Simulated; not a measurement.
# BaCuWO6, a composed functional: a self-consistent calculation at fixed positions

Program: an electronic-structure code (development build), plane waves with its own PAW datasets. The cell is a crystal's, with a point defect. It was generated, and needn't be a real material.

## Input

Lengths are in Å, energies in eV and positions fractional. Keys for the starting density, mixing and convergence are left out.

```yaml
crystal:
  lattice:
    - [0.023055, 5.570509, -0.033511]
    - [5.561213, 0.023055, -0.002165]
    - [2.793814, 2.822788, -4.192455]
  atoms:
    - { symbol: Ba, position: [0.74246, 0.245932, 0.502431] }
    - { symbol: Cu, position: [0.001014, 0.007361, 0.990959] }
    - { symbol: W, position: [0.505033, 0.494373, 0.001663] }
    - { symbol: O, position: [0.246134, 0.276193, 0.993645] }
    - { symbol: O, position: [0.271932, 0.753049, 0.007829] }
    - { symbol: O, position: [0.768808, 0.729884, 0.005012] }
    - { symbol: O, position: [0.736434, 0.251708, 0.985744] }
    - { symbol: O, position: [0.288156, 0.276461, 0.441672] }
    - { symbol: O, position: [0.718425, 0.71888, 0.562927] }
kpoints:
  mp_grid: { grid: [4, 4, 4], shift: [0.0, 0.0, 0.0] }
magnetization:
  spin_polarized: false
scf:
  occupations: { method: fermi_dirac }
  lower_state_search: "off"
hamiltonian:
  pseudopotentials: { kind: paw }
  xc:
    exchange: { pbe: { weight: 1.0, kappa: 0.915, mu: 0.257 } }
    correlation: pbe
total_charge: 1
basis:
  ecutwfc: 420
```

## Result

- Free energy: -26503.1947 eV per cell, -2944.7994 eV per atom (its zero depends on the PAW datasets)
- Energy extrapolated to zero smearing: -26502.9873 eV per cell
- Valence electrons: 78
- k-points at the start of the run: 36
- Spin: not polarised

Electrons near each atom are the smooth valence density's integral over a sphere (radii in Å: Ba 1.40, Cu 1.40, W 1.40, O 0.95). The spheres may overlap, only waves up to 11 Å⁻¹ are summed, and the values aren't ionic charges.

| Atom | Electrons |
|---|---|
| Ba 1 | 7.36 |
| Cu 2 | 18.44 |
| W 3 | 13.68 |
| O 4 | 5.58 |
| O 5 | 5.56 |
| O 6 | 5.55 |
| O 7 | 5.64 |
| O 8 | 5.63 |
| O 9 | 5.62 |

Long-wave Fourier components of the smooth valence density, as its integral over the cell times exp(-iG·r), in electrons:

| h k l | d, Å | Re | Im |
|---|---|---|---|
| 1 0 1 | 4.660 | 4.12 | -4.73 |
| 0 1 1 | 4.630 | 3.90 | 5.92 |
| 0 1 0 | 4.627 | 3.18 | -7.10 |
| 1 0 0 | 4.607 | 3.44 | 6.20 |
| 0 0 1 | 4.174 | 30.9 | 1.29 |
| 1 1 1 | 3.952 | 29.6 | -0.07 |
| 1 -1 0 | 3.919 | 29.4 | -0.61 |
| 1 1 2 | 2.883 | 15.7 | 1.67 |
| 1 -1 1 | 2.869 | 15.6 | 0.97 |
| 1 1 0 | 2.857 | 15.9 | -0.21 |
| 1 -1 -1 | 2.846 | 15.8 | -0.34 |
| 2 0 1 | 2.785 | 15.5 | 0.90 |
| 0 2 1 | 2.780 | 15.3 | 0.51 |
| 1 0 2 | 2.502 | 10.5 | 3.69 |

This state isn't known to be the ground state.
